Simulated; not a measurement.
# NdBaFe2O5, a composed functional: a self-consistent calculation at fixed positions

Program: an electronic-structure code (development build), plane waves with its own PAW datasets. The cell is a slab in vacuum. It was generated, and needn't be a real material.

## Input

Lengths are in Å, energies in eV and positions fractional. Keys for the starting density, mixing and convergence are left out.

```yaml
crystal:
  lattice:
    - [7.660512, 0.0, 0.0]
    - [0.058182, 4.060619, 0.0]
    - [0.0, 0.0, 12.812125]
  atoms:
    - { symbol: Nd, position: [0.511857, 0.992392, 0.057449], spin: 3.0 }
    - { symbol: Ba, position: [0.998376, 0.038476, 0.080561] }
    - { symbol: Fe, position: [0.249484, 0.471923, 0.248013], spin: 4.0 }
    - { symbol: Fe, position: [0.728189, 0.465897, 0.249588], spin: 4.0 }
    - { symbol: O, position: [0.999546, 0.531845, 0.236193] }
    - { symbol: O, position: [0.311167, 0.536068, 0.072853] }
    - { symbol: O, position: [0.699144, 0.478709, 0.085199] }
    - { symbol: O, position: [0.310364, 0.007781, 0.228693] }
    - { symbol: O, position: [0.702038, 0.992126, 0.205454] }
kpoints:
  mp_grid: { grid: [3, 5, 1], shift: [0.0, 0.0, 0.0] }
magnetization:
  spin_polarized: true
scf:
  occupations: { method: cold, width: 0.1599 }
hamiltonian:
  pseudopotentials: { kind: paw }
  xc: { exchange: slater, correlation: lyp }
basis:
  ecutwfc: 420
```

## Result

- Free energy: -24303.1922 eV per cell, -2700.3547 eV per atom (its zero depends on the PAW datasets)
- Energy extrapolated to zero smearing: -24303.1830 eV per cell
- Valence electrons: 86
- k-points at the start of the run: 8
- Spin: collinear
- Total spin moment of the cell: about 3.2 μB

Electrons near each atom are the smooth valence density's integral over a sphere (radii in Å: Nd 1.40, Ba 1.40, Fe 1.40, O 0.95). The spheres may overlap, only waves up to 11 Å⁻¹ are summed, and the values aren't ionic charges. The spin moments are the program's own, from other spheres that don't overlap.

| Atom | Electrons | Spin moment, μB |
|---|---|---|
| Nd 1 | 11.46 | 3.00 |
| Ba 2 | 7.30 | 0.00 |
| Fe 3 | 15.33 | 3.25 |
| Fe 4 | 15.16 | -3.27 |
| O 5 | 5.50 | 0.08 |
| O 6 | 5.45 | 0.08 |
| O 7 | 5.50 | -0.20 |
| O 8 | 5.47 | 0.23 |
| O 9 | 5.51 | -0.19 |

Long-wave Fourier components of the smooth valence density, as the integral over the cell of the density times exp(-iG·r), in electrons:

| h k l | d, Å | Re | Im |
|---|---|---|---|
| 0 0 1 | 12.812 | 34.1 | -63.8 |
| 1 0 0 | 7.660 | -7.97 | 1.07 |
| 1 0 1 | 6.574 | -7.26 | 3.60 |
| 1 0 -1 | 6.574 | -8.54 | -0.74 |
| 0 0 2 | 6.406 | -26.3 | -29.8 |
| 1 0 2 | 4.914 | -4.28 | 5.47 |
| 1 0 -2 | 4.914 | -8.92 | -4.39 |
| 0 0 3 | 4.271 | -2.41 | 15.2 |
| 0 1 0 | 4.061 | -16.3 | -4.31 |
| 0 1 1 | 3.871 | 0.31 | 18.9 |
| 0 1 -1 | 3.871 | 8.67 | -19.2 |
| 2 0 0 | 3.830 | -22.1 | -3.46 |
| 1 0 3 | 3.730 | -1.44 | 4.26 |
| 1 0 -3 | 3.730 | -5.43 | -8.68 |

This state isn't known to be the ground state. An open f shell has many self-consistent states, and a run often ends in a higher one.
